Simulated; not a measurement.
# F2Mo, a composed functional: a self-consistent calculation at fixed positions

Program: an electronic-structure code (development build), plane waves with its own PAW datasets. The cell is a crystal's, with a point defect. It was generated, and needn't be a real material.

## Input

Lengths are in Å, energies in eV and positions fractional. Keys for the starting density, mixing and convergence are left out.

```yaml
crystal:
  lattice:
    - [3.994226, 0.064947, -0.069617]
    - [0.064947, 3.974052, 0.02597]
    - [-0.069617, 0.02597, 3.780574]
  atoms:
    - { symbol: F, position: [0.529495, 0.991496, 0.028149], spin: 0.0 }
    - { symbol: F, position: [0.997657, 0.98346, 0.531087], spin: 0.0 }
    - { symbol: Mo, position: [0.0105, 0.985349, 0.963977], spin: 2.0 }
kpoints:
  mp_grid: { grid: [5, 5, 5], shift: [0, 0, 0] }
magnetization:
  spin_polarized: true
scf:
  occupations: { method: fermi_dirac }
hamiltonian:
  pseudopotentials: { kind: paw }
  xc: { preset: r2scan0, exx: 0.349 }
basis:
  ecutwfc: 500
```

## Result

- Free energy: -6582.2874 eV per cell, -2194.0958 eV per atom (its zero depends on the PAW datasets)
- Energy extrapolated to zero smearing: -6582.2874 eV per cell
- Valence electrons: 28
- k-points at the start of the run: 63
- Spin: collinear
- Total spin moment of the cell: about 4.0 μB

Electrons near each atom are the smooth valence density's integral over a sphere (radii in Å: F 0.96, Mo 1.40). The spheres may overlap, only waves up to 11 Å⁻¹ are summed, and the values aren't ionic charges. The spin moments are the program's own, from other spheres that don't overlap.

| Atom | Electrons | Spin moment, μB |
|---|---|---|
| F 1 | 6.86 | 0.08 |
| F 2 | 7.09 | 0.14 |
| Mo 3 | 13.69 | 1.25 |

Long-wave Fourier components of the smooth valence density, as its integral over the cell times exp(-iG·r), in electrons:

| h k l | d, Å | Re | Im |
|---|---|---|---|
| 1 0 0 | 3.991 | 9.72 | 0.59 |
| 0 1 0 | 3.972 | 21.8 | 1.85 |
| 0 0 1 | 3.779 | 9.20 | 2.16 |
| 1 1 0 | 2.863 | 7.36 | 1.54 |
| 1 0 -1 | 2.795 | -3.52 | -3.17 |
| 1 -1 0 | 2.770 | 7.14 | -0.34 |
| 0 1 1 | 2.757 | 6.71 | 2.05 |
| 0 1 -1 | 2.718 | 7.00 | -1.29 |
| 1 0 1 | 2.696 | -3.05 | 3.89 |
| 1 1 -1 | 2.299 | -3.42 | -2.77 |
| 1 -1 -1 | 2.272 | -3.92 | -2.31 |
| 1 1 1 | 2.265 | -3.50 | 3.14 |
| 1 -1 1 | 2.197 | -3.02 | 3.42 |
| 2 0 0 | 1.995 | 12.3 | -1.97 |

This state isn't known to be the ground state.
